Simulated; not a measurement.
# GdS2K, PBE0: a self-consistent calculation at fixed positions

Program: an electronic-structure code (development build), plane waves with its own PAW datasets. The cell is a known structure type with other elements put in, at an estimated volume. It was generated, and needn't be a real material.

## Input

Lengths are in Å, energies in eV and positions fractional. Keys for the starting density, mixing and convergence are left out.

```yaml
crystal:
  lattice:
    - [3.98862184, 0.0, 0.0]
    - [-1.99431092, 3.45424963, 0.0]
    - [0.0, -2.30282942, 7.53010444]
  atoms:
    - { symbol: Gd, position: [0.5, 0.0, 0.5], spin: 7.0 }
    - { symbol: S, position: [0.2311, 0.4622, 0.6933] }
    - { symbol: S, position: [0.7689, 0.5378, 0.3067] }
    - { symbol: K, position: [0.0, 0.0, 0.0] }
kpoints:
  mp_grid: { grid: [2, 2, 1], shift: [0, 0, 0] }
magnetization:
  spin_polarized: true
scf:
  occupations: { method: fermi_dirac, width: 0.0507 }
hamiltonian:
  pseudopotentials: { kind: paw }
  xc: pbe0
basis:
  ecutwfc: 420
```

## Result

The hybrid ran on the mesh above. Its free energy and density were then corrected to a 5×5×3 mesh, by adding the change that a PBE run showed between the two meshes.

- Free energy: -12685.7089 eV per cell, -3171.4272 eV per atom (its zero depends on the PAW datasets)
- Valence electrons: 39
- k-points at the start of the run: 3
- Spin: collinear
- Total spin moment of the cell: about 7.0 μB

Electrons near each atom are the smooth valence density's integral over a sphere (radii in Å: Gd 1.40, S 1.32, K 1.40). The spheres may overlap, only waves up to 11 Å⁻¹ are summed, and the values aren't ionic charges. The spin moments are the program's own, from other spheres that don't overlap.

| Atom | Electrons | Spin moment, μB |
|---|---|---|
| Gd 1 | 15.67 | 6.96 |
| S 2 | 5.46 | -0.02 |
| S 3 | 5.46 | -0.02 |
| K 4 | 7.84 | 0.00 |

Long-wave Fourier components of the smooth valence density, as its integral over the cell times exp(-iG·r), in electrons:

| h k l | d, Å | Re | Im |
|---|---|---|---|
| 0 0 1 | 7.530 | -11.9 | 0.00 |
| 0 0 2 | 3.765 | 12.5 | 0.00 |
| 0 1 -1 | 3.415 | -5.00 | 0.00 |
| 1 0 0 | 3.415 | -5.00 | 0.00 |
| 1 -1 0 | 3.415 | -5.00 | 0.00 |
| 0 1 0 | 3.303 | 10.5 | 0.00 |
| 1 0 -1 | 3.303 | 10.5 | 0.00 |
| 1 -1 1 | 3.303 | 10.5 | 0.00 |
| 0 1 -2 | 2.947 | 19.9 | 0.00 |
| 1 0 1 | 2.947 | 19.9 | 0.00 |
| 1 -1 -1 | 2.947 | 19.9 | 0.00 |
| 0 1 1 | 2.744 | -2.39 | 0.00 |
| 1 0 -2 | 2.744 | -2.39 | 0.00 |
| 1 -1 2 | 2.744 | -2.39 | 0.00 |

This state isn't known to be the ground state.
